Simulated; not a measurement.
# K4As6, a composed functional: a self-consistent calculation at fixed positions

Program: an electronic-structure code (development build), plane waves with its own PAW datasets. The cell is a known structure type with other elements put in, then strained and with its atoms displaced. It was generated, and needn't be a real material.

## Input

Lengths are in Å, energies in eV and positions fractional. Keys for the starting density, mixing and convergence are left out.

```yaml
crystal:
  lattice:
    - [-4.79515, -0.199719, 4.398098]
    - [4.799811, -0.037237, 4.403085]
    - [0.125604, 7.287588, 4.208226]
  atoms:
    - { symbol: K, position: [0.715518, 0.282948, 0.998354] }
    - { symbol: K, position: [0.295353, 0.718772, 0.99947] }
    - { symbol: K, position: [0.752323, 0.244669, 0.497983] }
    - { symbol: K, position: [0.255463, 0.744151, 0.500089] }
    - { symbol: As, position: [0.12613, 0.138132, 0.14519] }
    - { symbol: As, position: [0.291309, 0.277092, 0.849058] }
    - { symbol: As, position: [0.869422, 0.870118, 0.849588] }
    - { symbol: As, position: [0.716041, 0.718274, 0.147214] }
    - { symbol: As, position: [0.843899, 0.84444, 0.292342] }
    - { symbol: As, position: [0.139635, 0.145942, 0.701587] }
kpoints:
  mp_grid: { grid: [3, 3, 3], shift: [0.5, 0.5, 0.5] }
magnetization:
  spin_polarized: false
scf:
  occupations: { method: fermi_dirac, width: 0.0385 }
  lower_state_search: "off"
hamiltonian:
  pseudopotentials: { kind: paw }
  xc:
    exchange: { pbe: { weight: 1.0, kappa: 0.859, mu: 0.2211 } }
    correlation: pbesol
basis:
  ecutwfc: 420
```

## Result

- Free energy: -35351.6887 eV per cell, -3535.1689 eV per atom (its zero depends on the PAW datasets)
- Energy extrapolated to zero smearing: -35351.6887 eV per cell
- Valence electrons: 126
- k-points at the start of the run: 14
- Spin: not polarised

Electrons near each atom are the smooth valence density's integral over a sphere (radii in Å: K 1.40, As 1.40). The spheres may overlap, only waves up to 11 Å⁻¹ are summed, and the values aren't ionic charges.

| Atom | Electrons |
|---|---|
| K 1 | 7.84 |
| K 2 | 7.84 |
| K 3 | 7.82 |
| K 4 | 7.82 |
| As 5 | 14.43 |
| As 6 | 14.54 |
| As 7 | 14.56 |
| As 8 | 14.74 |
| As 9 | 14.70 |
| As 10 | 14.63 |

Long-wave Fourier components of the smooth valence density, as its integral over the cell times exp(-iG·r), in electrons:

| h k l | d, Å | Re | Im |
|---|---|---|---|
| 0 0 1 | 7.395 | 25.4 | 0.34 |
| 1 0 0 | 6.069 | 24.6 | 1.37 |
| 0 1 0 | 5.978 | 25.6 | -0.06 |
| 0 1 1 | 5.907 | 26.3 | 1.31 |
| 1 0 1 | 5.800 | 25.2 | 0.89 |
| 1 -1 0 | 4.795 | 49.7 | 1.77 |
| 1 1 1 | 4.396 | -17.9 | 1.65 |
| 1 -1 -1 | 4.087 | 21.4 | -0.75 |
| 1 0 -1 | 4.044 | -23.6 | 0.12 |
| 1 -1 1 | 3.963 | 23.6 | -0.26 |
| 0 1 -1 | 3.957 | -22.4 | -1.26 |
| 0 1 2 | 3.895 | -21.9 | -0.74 |
| 1 1 0 | 3.870 | -6.03 | -0.75 |
| 1 0 2 | 3.811 | -22.4 | -2.83 |

This state isn't known to be the ground state.
